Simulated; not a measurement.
# Mn2HoGe2, r2SCAN +U with spin-orbit coupling: a self-consistent calculation at fixed positions

Program: an electronic-structure code (development build), plane waves with its own PAW datasets. The cell is a known structure type with other elements put in, at an estimated volume. It was generated, and needn't be a real material.

## Input

Lengths are in Å, energies in eV and positions fractional. Keys for the starting density, mixing and convergence are left out.

```yaml
crystal:
  lattice:
    - [0.0, 4.212023, 0.0]
    - [4.212023, 0.0, 0.0]
    - [2.106011, 2.106011, -4.951078]
  atoms:
    - { symbol: Mn, position: [0.75, 0.25, 0.5], spin: 4.5, spin_axis: [0.0, 1.0, 0.0] }
    - { symbol: Mn, position: [0.25, 0.75, 0.5], spin: 4.5, spin_axis: [0.0, 1.0, 0.0] }
    - { symbol: Ho, position: [0.0, 0.0, 0.0], spin: 4, spin_axis: [0.0, 1.0, 0.0] }
    - { symbol: Ge, position: [0.375, 0.375, 0.25] }
    - { symbol: Ge, position: [0.625, 0.625, 0.75] }
kpoints:
  mp_grid: { grid: [5, 5, 4], shift: [0.5, 0.5, 0.0] }
magnetization:
  noncollinear: true
  spin_orbit: true
scf:
  occupations: { method: fermi_dirac }
hamiltonian:
  pseudopotentials: { kind: paw_fr }
  xc: r2scan
  hubbard:
    projectors: all-electron-ortho-atomic
    sites:
      - { species: Ho, l: f, u_eff: 2.9 }
      - { species: Mn, l: d, u_eff: 5.22 }
basis:
  ecutwfc: 500
```

## Result

- Free energy: -27715.2388 eV per cell, -5543.0478 eV per atom (its zero depends on the PAW datasets)
- Energy extrapolated to zero smearing: -27715.2220 eV per cell
- Valence electrons: 79
- k-points at the start of the run: 51
- Spin: spinor wavefunctions
- Total spin moment of the cell: about (0.0, 12.5, 0.0) μB

Electrons near each atom are the smooth valence density's integral over a sphere (radii in Å: Mn 1.40, Ho 1.40, Ge 1.40). The spheres may overlap, only waves up to 11 Å⁻¹ are summed, and the values aren't ionic charges. The spin moments are the program's own, under a smooth weight round each atom that overlaps its neighbours', so an atom can show some of a neighbour's spin and they needn't add up to the total.

| Atom | Electrons | Spin moment (x, y, z), μB |
|---|---|---|
| Mn 1 | 14.51 | 0.00, 4.01, 0.00 |
| Mn 2 | 14.51 | 0.00, 4.01, 0.00 |
| Ho 3 | 18.73 | 0.00, 3.81, 0.00 |
| Ge 4 | 13.50 | 0.00, -0.02, 0.00 |
| Ge 5 | 13.50 | 0.00, -0.02, 0.00 |

Eigenvalues of the Hubbard occupation matrices (spin and orbital together):

- Mn 1 3d: 0.05 0.05 0.11 0.11 0.13 0.97 0.97 0.97 0.99 0.99
- Mn 2 3d: 0.05 0.05 0.11 0.11 0.13 0.97 0.97 0.97 0.99 0.99
- Ho 3 4f: 0.01 0.01 0.02 0.03 1.00 1.00 1.00 1.00 1.00 1.00 1.00 1.00 1.00 1.00

Long-wave Fourier components of the smooth valence density, as its integral over the cell times exp(-iG·r), in electrons:

| h k l | d, Å | Re | Im |
|---|---|---|---|
| 0 0 1 | 4.951 | -8.41 | 0.00 |
| 0 1 0 | 3.876 | -0.07 | 0.00 |
| 0 1 1 | 3.876 | -0.07 | 0.00 |
| 1 0 0 | 3.876 | -0.07 | 0.00 |
| 1 0 1 | 3.876 | -0.07 | 0.00 |
| 1 -1 0 | 2.978 | 12.1 | 0.00 |
| 1 1 1 | 2.978 | 12.1 | 0.00 |
| 0 1 2 | 2.598 | 24.6 | 0.00 |
| 0 1 -1 | 2.598 | 24.6 | 0.00 |
| 1 0 2 | 2.598 | 24.6 | 0.00 |
| 1 0 -1 | 2.598 | 24.6 | 0.00 |
| 1 1 0 | 2.552 | 30.2 | 0.00 |
| 1 1 2 | 2.552 | 30.3 | 0.00 |
| 1 -1 1 | 2.552 | 30.3 | 0.00 |

A later search on this cell and these settings reached a lower state, so the state above isn't the ground state. An open f shell has many self-consistent states, and a run often ends in a higher one.
